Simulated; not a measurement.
# Ag2YIn, PBEsol: a self-consistent calculation at fixed positions

Program: an electronic-structure code (development build), plane waves with its own PAW datasets. The cell matches entry 1509655 of the Crystallography Open Database, at 0.990 times its volume per atom.

## Input

Lengths are in Å, energies in eV and positions fractional. Keys for the starting density, mixing and convergence are left out.

```yaml
crystal:
  lattice:
    - [0.0, 3.445494, 3.445494]
    - [3.445494, 0.0, 3.445494]
    - [3.445494, 3.445494, 0.0]
  atoms:
    - { symbol: Ag, position: [0.25, 0.25, 0.25] }
    - { symbol: Ag, position: [0.75, 0.75, 0.75] }
    - { symbol: "Y", position: [0.5, 0.5, 0.5] }
    - { symbol: In, position: [0.0, 0.0, 0.0] }
kpoints:
  mp_grid: { grid: [5, 5, 5], shift: [0.0, 0.0, 0.0] }
magnetization:
  spin_polarized: false
scf:
  occupations: { method: methfessel_paxton, width: 0.062 }
  lower_state_search: "off"
hamiltonian:
  pseudopotentials: { kind: paw }
  xc: pbesol
basis:
  ecutwfc: 420
```

## Result

- Free energy: -24366.6462 eV per cell, -6091.6615 eV per atom (its zero depends on the PAW datasets)
- Energy extrapolated to zero smearing: -24366.6456 eV per cell
- Valence electrons: 62
- k-points at the start of the run: 10
- Spin: not polarised

Electrons near each atom are the smooth valence density's integral over a sphere (radii in Å: Ag 1.40, Y 1.40, In 1.40). The spheres may overlap, only waves up to 11 Å⁻¹ are summed, and the values aren't ionic charges.

| Atom | Electrons |
|---|---|
| Ag 1 | 18.16 |
| Ag 2 | 18.16 |
| Y 3 | 8.92 |
| In 4 | 11.51 |

Long-wave Fourier components of the smooth valence density, as the integral over the cell of the density times exp(-iG·r), in electrons:

| h k l | d, Å | Re | Im |
|---|---|---|---|
| 0 0 1 | 3.978 | 2.44 | 0.00 |
| 0 1 0 | 3.978 | 2.44 | 0.00 |
| 1 0 0 | 3.978 | 2.44 | 0.00 |
| 1 1 1 | 3.978 | 2.44 | 0.00 |
| 0 1 1 | 3.446 | -13.1 | 0.00 |
| 1 0 1 | 3.446 | -13.1 | 0.00 |
| 1 1 0 | 3.446 | -13.1 | 0.00 |
| 0 1 -1 | 2.436 | 31.0 | 0.00 |
| 1 0 -1 | 2.436 | 31.0 | 0.00 |
| 1 1 2 | 2.436 | 31.0 | 0.00 |
| 1 2 1 | 2.436 | 31.0 | 0.00 |
| 1 -1 0 | 2.436 | 31.0 | 0.00 |
| 2 1 1 | 2.436 | 31.0 | 0.00 |
| 0 1 2 | 2.078 | 1.91 | 0.00 |

This state isn't known to be the ground state.
